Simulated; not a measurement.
# Cs2Ni2Br6, PBE: a self-consistent calculation at fixed positions

Program: an electronic-structure code (development build), plane waves with its own PAW datasets. The cell is strained, with displaced atoms. It was generated, and needn't be a real material.

## Input

Lengths are in Å, energies in eV and positions fractional. Keys for the starting density, mixing and convergence are left out.

```yaml
crystal:
  lattice:
    - [7.093128, -0.008984, -0.174266]
    - [-3.554345, 6.568009, 0.231986]
    - [-0.145448, 0.139601, 6.138008]
  atoms:
    - { symbol: Cs, position: [0.346224, 0.661093, 0.771816] }
    - { symbol: Cs, position: [0.662631, 0.319872, 0.233688] }
    - { symbol: Ni, position: [0.018189, 0.998005, 0.006337] }
    - { symbol: Ni, position: [0.01113, 0.019576, 0.501913] }
    - { symbol: Br, position: [0.141195, 0.321172, 0.23007] }
    - { symbol: Br, position: [0.839941, 0.143228, 0.758779] }
    - { symbol: Br, position: [0.70939, 0.849272, 0.236984] }
    - { symbol: Br, position: [0.838574, 0.688916, 0.742411] }
    - { symbol: Br, position: [0.162622, 0.856273, 0.257317] }
    - { symbol: Br, position: [0.316201, 0.161165, 0.780145] }
kpoints:
  mp_grid: { grid: [3, 3, 3], shift: [0.5, 0.5, 0.0] }
magnetization:
  spin_polarized: false
scf:
  occupations: { method: fermi_dirac }
  lower_state_search: "off"
hamiltonian:
  pseudopotentials: { kind: paw }
  xc: pbe
basis:
  ecutwfc: 420
```

## Result

- Free energy: -39728.2721 eV per cell, -3972.8272 eV per atom (its zero depends on the PAW datasets)
- Energy extrapolated to zero smearing: -39728.0840 eV per cell
- Valence electrons: 96
- k-points at the start of the run: 14
- Spin: not polarised

Electrons near each atom are the smooth valence density's integral over a sphere (radii in Å: Cs 1.40, Ni 1.38, Br 1.40). The spheres may overlap, only waves up to 11 Å⁻¹ are summed, and the values aren't ionic charges.

| Atom | Electrons |
|---|---|
| Cs 1 | 6.69 |
| Cs 2 | 6.69 |
| Ni 3 | 17.71 |
| Ni 4 | 17.41 |
| Br 5 | 6.13 |
| Br 6 | 6.13 |
| Br 7 | 6.14 |
| Br 8 | 6.12 |
| Br 9 | 6.17 |
| Br 10 | 6.15 |

Long-wave Fourier components of the smooth valence density, as the integral over the cell of the density times exp(-iG·r), in electrons:

| h k l | d, Å | Re | Im |
|---|---|---|---|
| 0 1 0 | 6.559 | 35.8 | -2.29 |
| 1 -1 0 | 6.237 | 35.6 | -0.39 |
| 1 0 0 | 6.233 | 34.8 | -2.15 |
| 0 0 1 | 6.128 | 3.61 | -0.52 |
| 0 1 1 | 4.581 | -2.69 | -0.35 |
| 1 -1 -1 | 4.517 | 2.74 | -2.73 |
| 1 0 -1 | 4.417 | -2.72 | 0.22 |
| 0 1 -1 | 4.381 | 2.65 | 1.68 |
| 1 0 1 | 4.324 | 0.76 | -3.18 |
| 1 -1 1 | 4.239 | -2.27 | -1.07 |
| 1 -2 0 | 3.723 | 30.0 | -1.76 |
| 1 1 0 | 3.720 | 29.9 | -3.50 |
| 2 -1 0 | 3.543 | 29.4 | -2.44 |
| 0 2 0 | 3.279 | 15.4 | -3.09 |

This state isn't known to be the ground state. Spin polarisation was switched off, and a magnetic state may lie much lower.
